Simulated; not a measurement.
# Sr8F15, PBE: a self-consistent calculation at fixed positions

Program: an electronic-structure code (development build), plane waves with its own PAW datasets. The cell is a crystal's, with a point defect. It was generated, and needn't be a real material.

## Input

Lengths are in Å, energies in eV and positions fractional. Keys for the starting density, mixing and convergence are left out.

```yaml
crystal:
  lattice:
    - [0.0, 5.74359393, 5.74359393]
    - [5.74359393, 0.0, 5.74359393]
    - [5.74359393, 5.74359393, 0.0]
  atoms:
    - { symbol: Sr, position: [0.0, 0.0, 0.0], spin: 0.25 }
    - { symbol: Sr, position: [0.0, 0.0, 0.5], spin: 0.25 }
    - { symbol: Sr, position: [0.0, 0.5, 0.0], spin: 0.25 }
    - { symbol: Sr, position: [0.0, 0.5, 0.5] }
    - { symbol: Sr, position: [0.5, 0.0, 0.0], spin: 0.25 }
    - { symbol: Sr, position: [0.5, 0.0, 0.5] }
    - { symbol: Sr, position: [0.5, 0.5, 0.0] }
    - { symbol: Sr, position: [0.5, 0.5, 0.5] }
    - { symbol: F, position: [0.125, 0.125, 0.125] }
    - { symbol: F, position: [0.125, 0.125, 0.625] }
    - { symbol: F, position: [0.125, 0.625, 0.125] }
    - { symbol: F, position: [0.125, 0.625, 0.625] }
    - { symbol: F, position: [0.625, 0.125, 0.125] }
    - { symbol: F, position: [0.625, 0.125, 0.625] }
    - { symbol: F, position: [0.625, 0.625, 0.125] }
    - { symbol: F, position: [0.625, 0.625, 0.625] }
    - { symbol: F, position: [0.375, 0.375, 0.375] }
    - { symbol: F, position: [0.375, 0.375, 0.875] }
    - { symbol: F, position: [0.375, 0.875, 0.375] }
    - { symbol: F, position: [0.375, 0.875, 0.875] }
    - { symbol: F, position: [0.875, 0.375, 0.375] }
    - { symbol: F, position: [0.875, 0.375, 0.875] }
    - { symbol: F, position: [0.875, 0.875, 0.375] }
kpoints:
  mp_grid: { grid: [3, 3, 3], shift: [0.0, 0.0, 0.0] }
magnetization:
  spin_polarized: true
scf:
  occupations: { method: fermi_dirac, width: 0.0652 }
hamiltonian:
  pseudopotentials: { kind: paw }
  xc: pbe
basis:
  ecutwfc: 420
```

## Result

- Free energy: -40525.1831 eV per cell, -1761.9645 eV per atom (its zero depends on the PAW datasets)
- Energy extrapolated to zero smearing: -40525.1824 eV per cell
- Valence electrons: 185
- k-points at the start of the run: 4
- Spin: collinear
- Total spin moment of the cell: about 1.0 μB

Electrons near each atom are the smooth valence density's integral over a sphere (radii in Å: Sr 1.40, F 0.96). The spheres may overlap, only waves up to 11 Å⁻¹ are summed, and the values aren't ionic charges. The spin moments are the program's own, from other spheres that don't overlap.

| Atom | Electrons | Spin moment, μB |
|---|---|---|
| Sr 1 | 8.08 | 0.03 |
| Sr 2 | 8.08 | 0.03 |
| Sr 3 | 8.08 | 0.03 |
| Sr 4 | 8.09 | 0.00 |
| Sr 5 | 8.08 | 0.03 |
| Sr 6 | 8.09 | 0.00 |
| Sr 7 | 8.09 | 0.00 |
| Sr 8 | 8.09 | 0.00 |
| F 9 | 6.73 | 0.01 |
| F 10 | 6.73 | 0.01 |
| F 11 | 6.73 | 0.01 |
| F 12 | 6.73 | 0.01 |
| F 13 | 6.73 | 0.01 |
| F 14 | 6.73 | 0.01 |
| F 15 | 6.73 | 0.01 |
| F 16 | 6.73 | 0.00 |
| F 17 | 6.73 | 0.00 |
| F 18 | 6.73 | 0.00 |
| F 19 | 6.73 | 0.00 |
| F 20 | 6.73 | 0.00 |
| F 21 | 6.73 | 0.00 |
| F 22 | 6.73 | 0.00 |
| F 23 | 6.73 | 0.00 |

Long-wave Fourier components of the smooth valence density, as its integral over the cell times exp(-iG·r), in electrons:

| h k l | d, Å | Re | Im |
|---|---|---|---|
| 1 1 1 | 6.632 | 4.71 | -4.69 |
| 0 1 0 | 6.632 | -4.71 | -4.69 |
| 1 0 0 | 6.632 | -4.71 | -4.69 |
| 0 0 1 | 6.632 | -4.71 | -4.69 |
| 0 1 1 | 5.744 | 0.00 | -6.56 |
| 1 0 1 | 5.744 | 0.00 | -6.56 |
| 1 1 0 | 5.744 | 0.00 | -6.56 |
| 1 2 1 | 4.061 | 6.11 | 0.00 |
| 2 1 1 | 4.061 | 6.11 | 0.00 |
| 0 1 -1 | 4.061 | -6.11 | 0.00 |
| 1 0 -1 | 4.061 | -6.11 | 0.00 |
| 1 1 2 | 4.061 | 6.11 | 0.00 |
| 1 -1 0 | 4.061 | -6.11 | 0.00 |
| 0 2 1 | 3.463 | 4.09 | -4.13 |

This state isn't known to be the ground state.
